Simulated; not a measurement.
# PrN, a composed functional: a self-consistent calculation at fixed positions

Program: an electronic-structure code (development build), plane waves with its own PAW datasets. The cell is a known structure type with other elements put in, at an estimated volume. It was generated, and needn't be a real material.

## Input

Lengths are in Å, energies in eV and positions fractional. Keys for the starting density, mixing and convergence are left out.

```yaml
crystal:
  lattice:
    - [0.0, 2.583401, 2.583401]
    - [2.583401, 0.0, 2.583401]
    - [2.583401, 2.583401, 0.0]
  atoms:
    - { symbol: Pr, position: [0.0, 0.0, 0.0] }
    - { symbol: "N", position: [0.5, 0.5, 0.5] }
kpoints:
  mp_grid: { grid: [6, 6, 6], shift: [0.0, 0.0, 0.0] }
magnetization:
  spin_polarized: false
scf:
  occupations: { method: tetrahedron }
  lower_state_search: "off"
hamiltonian:
  pseudopotentials: { kind: paw }
  xc: { exchange: { rpbe: 0.39, b88: 0.61 }, correlation: lyp }
basis:
  ecutwfc: 420
```

## Result

- Free energy: -7335.9315 eV per cell, -3667.9657 eV per atom (its zero depends on the PAW datasets)
- Valence electrons: 18
- k-points at the start of the run: 16
- Spin: not polarised

Electrons near each atom are the smooth valence density's integral over a sphere (radii in Å: Pr 1.40, N 1.02). The spheres may overlap, only waves up to 11 Å⁻¹ are summed, and the values aren't ionic charges.

| Atom | Electrons |
|---|---|
| Pr 1 | 10.45 |
| N 2 | 4.75 |

Long-wave Fourier components of the smooth valence density, as its integral over the cell times exp(-iG·r), in electrons:

| h k l | d, Å | Re | Im |
|---|---|---|---|
| 1 1 1 | 2.983 | 2.06 | 0.00 |
| 0 0 1 | 2.983 | 2.06 | 0.00 |
| 0 1 0 | 2.983 | 2.06 | 0.00 |
| 1 0 0 | 2.983 | 2.06 | 0.00 |
| 0 1 1 | 2.583 | 7.42 | 0.00 |
| 1 0 1 | 2.583 | 7.42 | 0.00 |
| 1 1 0 | 2.583 | 7.42 | 0.00 |
| 1 1 2 | 1.827 | 3.40 | 0.00 |
| 1 2 1 | 1.827 | 3.40 | 0.00 |
| 1 -1 0 | 1.827 | 3.40 | 0.00 |
| 2 1 1 | 1.827 | 3.40 | 0.00 |
| 0 1 -1 | 1.827 | 3.40 | 0.00 |
| 1 0 -1 | 1.827 | 3.40 | 0.00 |
| 0 1 2 | 1.558 | -0.38 | 0.00 |

This state isn't known to be the ground state.
